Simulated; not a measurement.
# TmPt3, PBE: a self-consistent calculation at fixed positions

Program: an electronic-structure code (development build), plane waves with its own PAW datasets. The cell is a known structure type with other elements put in, then strained and with its atoms displaced. It was generated, and needn't be a real material.

## Input

Lengths are in Å, energies in eV and positions fractional. Keys for the starting density, mixing and convergence are left out.

```yaml
crystal:
  lattice:
    - [4.078294, -0.000549, -0.01397]
    - [-0.000549, 4.066385, -0.016481]
    - [-0.01397, -0.016481, 4.136722]
  atoms:
    - { symbol: Tm, position: [0.012291, 0.982047, 0.026855] }
    - { symbol: Pt, position: [0.030543, 0.434272, 0.524331] }
    - { symbol: Pt, position: [0.512357, 0.011493, 0.534742] }
    - { symbol: Pt, position: [0.560854, 0.488311, 0.983863] }
kpoints:
  mp_grid: { grid: [5, 5, 4], shift: [0.5, 0.0, 0.5] }
magnetization:
  spin_polarized: false
scf:
  occupations: { method: fermi_dirac }
  lower_state_search: "off"
hamiltonian:
  pseudopotentials: { kind: paw }
  xc: pbe
basis:
  ecutwfc: 420
```

## Result

- Free energy: -50482.9618 eV per cell, -12620.7405 eV per atom (its zero depends on the PAW datasets)
- Energy extrapolated to zero smearing: -50482.6997 eV per cell
- Valence electrons: 77
- k-points at the start of the run: 50
- Spin: not polarised

Electrons near each atom are the smooth valence density's integral over a sphere (radii in Å: Tm 1.40, Pt 1.40). The spheres may overlap, only waves up to 11 Å⁻¹ are summed, and the values aren't ionic charges.

| Atom | Electrons |
|---|---|
| Tm 1 | 21.16 |
| Pt 2 | 17.07 |
| Pt 3 | 17.04 |
| Pt 4 | 17.03 |

Long-wave Fourier components of the smooth valence density, as its integral over the cell times exp(-iG·r), in electrons:

| h k l | d, Å | Re | Im |
|---|---|---|---|
| 0 0 1 | 4.136 | 4.90 | 3.32 |
| 1 0 0 | 4.078 | 5.46 | 2.13 |
| 0 1 0 | 4.066 | 5.76 | -5.35 |
| 1 0 -1 | 2.914 | 5.96 | 8.24 |
| 0 1 -1 | 2.912 | 2.77 | 8.70 |
| 1 0 1 | 2.894 | 5.03 | -0.33 |
| 0 1 1 | 2.888 | 5.13 | 3.02 |
| 1 -1 0 | 2.880 | 5.43 | -1.48 |
| 1 1 0 | 2.879 | 4.79 | -3.39 |
| 1 1 -1 | 2.375 | 36.7 | 3.01 |
| 1 -1 1 | 2.365 | 34.3 | -15.1 |
| 1 -1 -1 | 2.363 | 35.8 | -6.52 |
| 1 1 1 | 2.352 | 37.0 | -5.85 |
| 0 0 2 | 2.068 | 30.4 | -7.43 |

This state isn't known to be the ground state.
